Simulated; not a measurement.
# GaMn3N, a composed functional: a self-consistent calculation at fixed positions

Program: an electronic-structure code (development build), plane waves with its own PAW datasets. The cell is strained, with displaced atoms. It was generated, and needn't be a real material.

## Input

Lengths are in Å, energies in eV and positions fractional. Keys for the starting density, mixing and convergence are left out.

```yaml
crystal:
  lattice:
    - [3.954822, 0.018812, 0.030543]
    - [0.018812, 3.955492, 0.015186]
    - [0.030543, 0.015186, 3.945647]
  atoms:
    - { symbol: Ga, position: [0.989818, 0.985311, 0.008997] }
    - { symbol: Mn, position: [0.007357, 0.489174, 0.514522], spin: 4.5 }
    - { symbol: Mn, position: [0.505398, 0.995617, 0.490188], spin: 4.5 }
    - { symbol: Mn, position: [0.507694, 0.512078, 0.989876], spin: 4.5 }
    - { symbol: "N", position: [0.502482, 0.501214, 0.504122] }
kpoints:
  mp_grid: { grid: [5, 5, 5], shift: [0, 0, 0] }
magnetization:
  spin_polarized: true
scf:
  occupations: { method: fermi_dirac }
hamiltonian:
  pseudopotentials: { kind: paw }
  xc: { exchange: pbesol, correlation: pbesol, exx: { coeff: 0.347 } }
basis:
  ecutwfc: 420
```

## Result

- Free energy: -15781.6043 eV per cell, -3156.3209 eV per atom (its zero depends on the PAW datasets)
- Energy extrapolated to zero smearing: -15781.6007 eV per cell
- Valence electrons: 63
- k-points at the start of the run: 63
- Spin: collinear
- Total spin moment of the cell: about 4.0 μB

Electrons near each atom are the smooth valence density's integral over a sphere (radii in Å: Ga 1.40, Mn 1.40, N 1.02). The spheres may overlap, only waves up to 11 Å⁻¹ are summed, and the values aren't ionic charges. The spin moments are the program's own, from other spheres that don't overlap.

| Atom | Electrons | Spin moment, μB |
|---|---|---|
| Ga 1 | 12.23 | -0.06 |
| Mn 2 | 14.74 | -3.53 |
| Mn 3 | 14.73 | 3.56 |
| Mn 4 | 14.76 | 3.52 |
| N 5 | 5.24 | -0.03 |

Long-wave Fourier components of the smooth valence density, as the integral over the cell of the density times exp(-iG·r), in electrons:

| h k l | d, Å | Re | Im |
|---|---|---|---|
| 0 1 0 | 3.955 | -5.50 | 1.42 |
| 1 0 0 | 3.954 | -5.44 | 1.16 |
| 0 0 1 | 3.945 | -5.48 | 0.64 |
| 1 0 1 | 2.815 | 2.18 | 1.42 |
| 1 1 0 | 2.810 | 1.90 | -0.10 |
| 0 1 1 | 2.804 | 2.08 | -0.80 |
| 1 -1 0 | 2.783 | 2.15 | 1.74 |
| 0 1 -1 | 2.783 | 1.91 | 4.66 |
| 1 0 -1 | 2.772 | 2.02 | 0.80 |
| 1 1 1 | 2.307 | 30.7 | 0.26 |
| 1 -1 1 | 2.280 | 30.2 | -1.51 |
| 1 1 -1 | 2.271 | 30.0 | 0.39 |
| 1 -1 -1 | 2.268 | 30.3 | -1.38 |
| 0 2 0 | 1.978 | 31.1 | 1.53 |

This state isn't known to be the ground state.
